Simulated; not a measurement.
# KMgF3Tm2Pt6, r2SCAN: a self-consistent calculation at fixed positions

Program: an electronic-structure code (development build), plane waves with its own PAW datasets. The cell is a stack of two films. It was generated, and needn't be a real material.

## Input

Lengths are in Å, energies in eV and positions fractional. Keys for the starting density, mixing and convergence are left out.

```yaml
crystal:
  lattice:
    - [4.115368, 0.063921, 0.047844]
    - [0.063921, 3.941082, -0.074802]
    - [0.152973, -0.239165, 12.858211]
  atoms:
    - { symbol: K, position: [0.132708, 0.702408, 0.07335] }
    - { symbol: Mg, position: [0.607377, 0.215226, 0.228452] }
    - { symbol: F, position: [0.603405, 0.205261, 0.076646] }
    - { symbol: F, position: [0.084725, 0.221359, 0.219552] }
    - { symbol: F, position: [0.57837, 0.69028, 0.229073] }
    - { symbol: Tm, position: [0.032775, 0.58289, 0.406911] }
    - { symbol: Tm, position: [0.996573, 0.559902, 0.733232] }
    - { symbol: Pt, position: [0.047077, 0.128341, 0.57401] }
    - { symbol: Pt, position: [0.029146, 0.082185, 0.875299] }
    - { symbol: Pt, position: [0.522634, 0.597283, 0.584364] }
    - { symbol: Pt, position: [0.574362, 0.610883, 0.900405] }
    - { symbol: Pt, position: [0.54299, 0.104741, 0.407042] }
    - { symbol: Pt, position: [0.515158, 0.103741, 0.738478] }
kpoints:
  mp_grid: { grid: [5, 5, 2], shift: [0.0, 0.0, 0.5] }
magnetization:
  spin_polarized: false
scf:
  occupations: { method: methfessel_paxton, width: 0.2058 }
  lower_state_search: standard
hamiltonian:
  pseudopotentials: { kind: paw }
  xc: r2scan
basis:
  ecutwfc: 500
```

## Result

- Free energy: -106972.4388 eV per cell, -8228.6491 eV per atom (its zero depends on the PAW datasets)
- Energy extrapolated to zero smearing: -106972.3978 eV per cell
- Valence electrons: 194
- k-points at the start of the run: 25
- Spin: not polarised

Electrons near each atom are the smooth valence density's integral over a sphere (radii in Å: K 1.40, Mg 1.40, F 0.96, Tm 1.40, Pt 1.40). The spheres may overlap, only waves up to 11 Å⁻¹ are summed, and the values aren't ionic charges.

| Atom | Electrons |
|---|---|
| K 1 | 7.92 |
| Mg 2 | 10.05 |
| F 3 | 6.73 |
| F 4 | 6.76 |
| F 5 | 6.77 |
| Tm 6 | 20.94 |
| Tm 7 | 21.30 |
| Pt 8 | 17.10 |
| Pt 9 | 17.10 |
| Pt 10 | 17.06 |
| Pt 11 | 16.93 |
| Pt 12 | 17.15 |
| Pt 13 | 17.13 |

Long-wave Fourier components of the smooth valence density, as its integral over the cell times exp(-iG·r), in electrons:

| h k l | d, Å | Re | Im |
|---|---|---|---|
| 0 0 1 | 12.848 | -23.6 | 26.6 |
| 0 0 2 | 6.424 | -12.1 | 13.3 |
| 0 0 3 | 4.283 | -8.58 | -6.75 |
| 1 0 0 | 4.113 | 3.17 | 7.13 |
| 1 0 1 | 3.945 | -4.72 | 14.8 |
| 0 1 0 | 3.938 | -11.1 | -8.87 |
| 1 0 -1 | 3.890 | -8.10 | -5.63 |
| 0 1 -1 | 3.805 | 12.5 | 5.13 |
| 0 1 1 | 3.725 | 0.14 | -1.18 |
| 1 0 2 | 3.503 | -2.96 | 1.08 |
| 1 0 -2 | 3.426 | 4.09 | -13.3 |
| 0 1 -2 | 3.416 | 6.62 | 8.69 |
| 0 1 2 | 3.301 | -5.25 | 9.68 |
| 0 0 4 | 3.212 | -11.9 | 16.2 |

This state isn't known to be the ground state.
